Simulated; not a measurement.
# I2Tm2O2, PBE: a self-consistent calculation at fixed positions

Program: an electronic-structure code (development build), plane waves with its own PAW datasets. The cell is disordered. It was generated, and needn't be a real material.

## Input

Lengths are in Å, energies in eV and positions fractional. Keys for the starting density, mixing and convergence are left out.

```yaml
crystal:
  lattice:
    - [5.326604, -0.081145, 0.007927]
    - [0.304477, 4.749058, -0.726947]
    - [-0.442642, -0.026523, 6.069603]
  atoms:
    - { symbol: I, position: [0.483437, 0.473661, 0.002831] }
    - { symbol: I, position: [0.4518, 0.051377, 0.5833] }
    - { symbol: Tm, position: [0.976659, 0.054419, 0.888652] }
    - { symbol: Tm, position: [0.015093, 0.640286, 0.33384] }
    - { symbol: O, position: [0.732064, 0.137059, 0.301633] }
    - { symbol: O, position: [0.518116, 0.470749, 0.414702] }
kpoints:
  mp_grid: { grid: [4, 4, 3], shift: [0.0, 0.0, 0.0] }
magnetization:
  spin_polarized: false
scf:
  occupations: { method: fermi_dirac }
  lower_state_search: "off"
hamiltonian:
  pseudopotentials: { kind: paw }
  xc: pbe
basis:
  ecutwfc: 420
```

## Result

- Free energy: -41980.5481 eV per cell, -6996.7580 eV per atom (its zero depends on the PAW datasets)
- Energy extrapolated to zero smearing: -41980.1476 eV per cell
- Valence electrons: 92
- k-points at the start of the run: 26
- Spin: not polarised

Electrons near each atom are the smooth valence density's integral over a sphere (radii in Å: I 1.40, Tm 1.40, O 0.95). The spheres may overlap, only waves up to 11 Å⁻¹ are summed, and the values aren't ionic charges.

| Atom | Electrons |
|---|---|
| I 1 | 15.05 |
| I 2 | 15.05 |
| Tm 3 | 20.81 |
| Tm 4 | 20.75 |
| O 5 | 5.41 |
| O 6 | 5.40 |

Long-wave Fourier components of the smooth valence density, as its integral over the cell times exp(-iG·r), in electrons:

| h k l | d, Å | Re | Im |
|---|---|---|---|
| 0 0 1 | 5.995 | 0.65 | -5.71 |
| 1 0 0 | 5.310 | 5.59 | 1.48 |
| 0 1 0 | 4.749 | 3.65 | -3.18 |
| 1 0 -1 | 4.109 | 3.17 | 9.50 |
| 0 1 -1 | 4.044 | -14.1 | -34.8 |
| 1 0 1 | 3.854 | 10.8 | -3.88 |
| 1 1 0 | 3.607 | 15.2 | 18.1 |
| 1 -1 0 | 3.476 | 5.76 | -9.87 |
| 0 1 1 | 3.468 | 13.2 | 16.8 |
| 1 1 -1 | 3.340 | 14.6 | -15.5 |
| 1 -1 1 | 3.107 | 21.8 | 32.5 |
| 0 0 2 | 2.998 | 8.51 | 26.8 |
| 1 -1 -1 | 2.917 | 39.8 | 0.28 |
| 1 1 1 | 2.890 | 45.3 | -0.10 |

This state isn't known to be the ground state.
